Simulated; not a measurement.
# Cu2ZnSnS4, a composed functional: a self-consistent calculation at fixed positions

Program: an electronic-structure code (development build), plane waves with its own PAW datasets. The cell matches entry 4328658 of the Crystallography Open Database, at 1.019 times its volume per atom.

## Input

Lengths are in Å, energies in eV and positions fractional. Keys for the starting density, mixing and convergence are left out.

```yaml
crystal:
  lattice:
    - [0.0, 5.468894, 0.0]
    - [5.468894, 0.0, 0.0]
    - [2.734447, 2.734447, -5.459434]
  atoms:
    - { symbol: Cu, position: [0.0, 0.0, 0.0] }
    - { symbol: Cu, position: [0.75, 0.25, 0.5] }
    - { symbol: Zn, position: [0.25, 0.75, 0.5] }
    - { symbol: Sn, position: [0.5, 0.5, 0.0] }
    - { symbol: S, position: [0.37161, 0.88441, 0.74358] }
    - { symbol: S, position: [0.11559, 0.11519, 0.25642] }
    - { symbol: S, position: [0.88481, 0.37201, 0.74358] }
    - { symbol: S, position: [0.62799, 0.62839, 0.25642] }
kpoints:
  mp_grid: { grid: [2, 2, 2], shift: [0, 0, 0] }
magnetization:
  spin_polarized: false
scf:
  occupations: { method: fermi_dirac }
hamiltonian:
  pseudopotentials: { kind: paw }
  xc:
    exchange: pbe
    correlation: pbe
    exx: { coeff: 0.14, omega: 0.194 }
basis:
  ecutwfc: 420
```

## Result

The hybrid ran on the mesh above. Its free energy and density were then corrected to a 4×4×4 mesh, by adding the change that a PBE run showed between the two meshes.

- Free energy: -26208.1716 eV per cell, -3276.0214 eV per atom (its zero depends on the PAW datasets)
- Valence electrons: 88
- k-points at the start of the run: 4
- Spin: not polarised

Electrons near each atom are the smooth valence density's integral over a sphere (radii in Å: Cu 1.40, Zn 1.40, Sn 1.40, S 1.32). The spheres may overlap, only waves up to 11 Å⁻¹ are summed, and the values aren't ionic charges.

| Atom | Electrons |
|---|---|
| Cu 1 | 18.70 |
| Cu 2 | 18.70 |
| Zn 3 | 11.46 |
| Sn 4 | 12.36 |
| S 5 | 5.44 |
| S 6 | 5.44 |
| S 7 | 5.44 |
| S 8 | 5.44 |

Long-wave Fourier components of the smooth valence density, as its integral over the cell times exp(-iG·r), in electrons:

| h k l | d, Å | Re | Im |
|---|---|---|---|
| 0 0 1 | 5.459 | 0.14 | 0.00 |
| 0 1 0 | 4.890 | 6.61 | -6.80 |
| 0 1 1 | 4.890 | 6.61 | 6.80 |
| 1 0 0 | 4.890 | 6.61 | 6.80 |
| 1 0 1 | 4.890 | 6.61 | -6.80 |
| 1 1 1 | 3.867 | 0.17 | 0.00 |
| 1 -1 0 | 3.867 | 0.17 | 0.00 |
| 1 1 0 | 3.156 | 46.9 | -11.4 |
| 1 1 2 | 3.156 | 46.9 | 11.4 |
| 1 -1 1 | 3.156 | 46.9 | -11.4 |
| 1 -1 -1 | 3.156 | 46.9 | 11.4 |
| 0 1 2 | 3.030 | 6.31 | -6.26 |
| 0 1 -1 | 3.030 | 6.31 | 6.26 |
| 1 0 2 | 3.030 | 6.31 | 6.26 |

This state isn't known to be the ground state.
